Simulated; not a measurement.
# Ir4B4Ce2, PBE: a self-consistent calculation at fixed positions

Program: an electronic-structure code (development build), plane waves with its own PAW datasets. The cell is a slab in vacuum. It was generated, and needn't be a real material.

## Input

Lengths are in Å, energies in eV and positions fractional. Keys for the starting density, mixing and convergence are left out.

```yaml
crystal:
  lattice:
    - [9.39481, 0.0, 0.0]
    - [-0.126822, 6.095069, 0.0]
    - [0.0, 0.0, 12.309813]
  atoms:
    - { symbol: Ir, position: [0.37764, 0.915573, 0.064283] }
    - { symbol: Ir, position: [0.381636, 0.296987, 0.168501] }
    - { symbol: Ir, position: [0.144416, 0.823932, 0.171967] }
    - { symbol: Ir, position: [0.122645, 0.418991, 0.051059] }
    - { symbol: B, position: [0.557928, 0.144391, 0.108403] }
    - { symbol: B, position: [0.199933, 0.117349, 0.100287] }
    - { symbol: B, position: [0.960911, 0.626727, 0.103716] }
    - { symbol: B, position: [0.30127, 0.649173, 0.109076] }
    - { symbol: Ce, position: [0.876018, 0.111724, 0.101971] }
    - { symbol: Ce, position: [0.609611, 0.627466, 0.114425] }
kpoints:
  mp_grid: { grid: [2, 3, 1], shift: [0.5, 0.5, 0.0] }
magnetization:
  spin_polarized: false
scf:
  occupations: { method: fermi_dirac }
  lower_state_search: "off"
hamiltonian:
  pseudopotentials: { kind: paw }
  xc: pbe
basis:
  ecutwfc: 420
```

## Result

- Free energy: -61507.9331 eV per cell, -6150.7933 eV per atom (its zero depends on the PAW datasets)
- Energy extrapolated to zero smearing: -61507.5157 eV per cell
- Valence electrons: 104
- k-points at the start of the run: 3
- Spin: not polarised

Electrons near each atom are the smooth valence density's integral over a sphere (radii in Å: Ir 1.40, B 1.15, Ce 1.40). The spheres may overlap, only waves up to 11 Å⁻¹ are summed, and the values aren't ionic charges.

| Atom | Electrons |
|---|---|
| Ir 1 | 16.35 |
| Ir 2 | 15.99 |
| Ir 3 | 16.14 |
| Ir 4 | 16.00 |
| B 5 | 2.66 |
| B 6 | 3.14 |
| B 7 | 2.55 |
| B 8 | 3.42 |
| Ce 9 | 9.24 |
| Ce 10 | 9.29 |

Long-wave Fourier components of the smooth valence density, as its integral over the cell times exp(-iG·r), in electrons:

| h k l | d, Å | Re | Im |
|---|---|---|---|
| 0 0 1 | 12.310 | 72.9 | -61.5 |
| 1 0 0 | 9.393 | -2.54 | -35.5 |
| 1 0 1 | 7.467 | -22.1 | -20.2 |
| 1 0 -1 | 7.467 | 20.6 | -26.8 |
| 0 0 2 | 6.155 | 12.5 | -72.4 |
| 0 1 0 | 6.095 | 2.93 | 0.12 |
| 0 1 1 | 5.462 | 2.16 | -3.35 |
| 0 1 -1 | 5.462 | 0.51 | 2.64 |
| 1 -1 0 | 5.162 | -5.36 | -3.16 |
| 1 0 2 | 5.148 | -19.2 | 1.74 |
| 1 0 -2 | 5.148 | 24.7 | -5.47 |
| 1 1 0 | 5.065 | -2.35 | 0.11 |
| 1 -1 1 | 4.761 | -18.6 | 2.65 |
| 1 -1 -1 | 4.761 | 1.88 | 7.81 |

This state isn't known to be the ground state.
